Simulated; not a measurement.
# Li2Be2B2O6, PBE: a self-consistent calculation at fixed positions

Program: an electronic-structure code (development build), plane waves with its own PAW datasets. The cell is a slab in vacuum. It was generated, and needn't be a real material.

## Input

Lengths are in Å, energies in eV and positions fractional. Keys for the starting density, mixing and convergence are left out.

```yaml
crystal:
  lattice:
    - [5.807223, 0.0, 0.0]
    - [1.822029, -4.286808, 0.0]
    - [0.0, 0.0, 19.96942057]
  atoms:
    - { symbol: Li, position: [0.193466, 0.241674, 0.45655614] }
    - { symbol: Li, position: [0.94648, 0.211966, 0.55500743] }
    - { symbol: Be, position: [0.445716, 0.088553, 0.57084951] }
    - { symbol: Be, position: [0.677484, 0.367935, 0.4280582] }
    - { symbol: B, position: [0.345401, 0.650991, 0.52243645] }
    - { symbol: B, position: [0.793339, 0.807324, 0.49748805] }
    - { symbol: O, position: [0.299188, 0.919733, 0.52740566] }
    - { symbol: O, position: [0.831651, 0.478488, 0.4742234] }
    - { symbol: O, position: [0.36765, 0.464957, 0.5719418] }
    - { symbol: O, position: [0.776693, 0.971437, 0.44348853] }
    - { symbol: O, position: [0.746739, 0.857768, 0.55728576] }
    - { symbol: O, position: [0.381209, 0.535473, 0.45445986] }
kpoints:
  mp_grid: { grid: [4, 4, 1], shift: [0.5, 0.5, 0.0] }
magnetization:
  spin_polarized: false
scf:
  occupations: { method: fermi_dirac }
hamiltonian:
  pseudopotentials: { kind: paw }
  xc: pbe
basis:
  ecutwfc: 420
```

## Result

- Free energy: -4319.6947 eV per cell, -359.9746 eV per atom (its zero depends on the PAW datasets)
- Energy extrapolated to zero smearing: -4319.6947 eV per cell
- Valence electrons: 52
- k-points at the start of the run: 8
- Spin: not polarised

Electrons near each atom are the smooth valence density's integral over a sphere (radii in Å: Li 1.40, Be 1.31, B 1.15, O 0.95). The spheres may overlap, only waves up to 11 Å⁻¹ are summed, and the values aren't ionic charges.

| Atom | Electrons |
|---|---|
| Li 1 | 3.14 |
| Li 2 | 2.87 |
| Be 3 | 3.49 |
| Be 4 | 3.64 |
| B 5 | 6.55 |
| B 6 | 5.93 |
| O 7 | 6.16 |
| O 8 | 5.89 |
| O 9 | 5.97 |
| O 10 | 5.93 |
| O 11 | 6.04 |
| O 12 | 5.85 |

Long-wave Fourier components of the smooth valence density, as its integral over the cell times exp(-iG·r), in electrons:

| h k l | d, Å | Re | Im |
|---|---|---|---|
| 0 0 1 | 19.969 | -49.0 | 1.53 |
| 0 0 2 | 9.985 | 40.8 | -2.48 |
| 0 0 3 | 6.657 | -29.1 | 2.48 |
| 1 0 0 | 5.345 | -5.22 | 2.26 |
| 1 0 1 | 5.163 | 7.04 | -3.64 |
| 1 0 -1 | 5.163 | 2.33 | -0.61 |
| 0 0 4 | 4.992 | 16.2 | -1.49 |
| 1 0 2 | 4.712 | -7.45 | 4.36 |
| 1 0 -2 | 4.712 | 0.99 | -0.92 |
| 0 1 0 | 4.287 | -2.21 | 4.93 |
| 1 1 0 | 4.253 | 1.64 | 4.39 |
| 0 1 1 | 4.191 | 1.07 | -4.20 |
| 0 1 -1 | 4.191 | 2.95 | -5.41 |
| 1 0 3 | 4.167 | 6.54 | -4.23 |

This state isn't known to be the ground state.
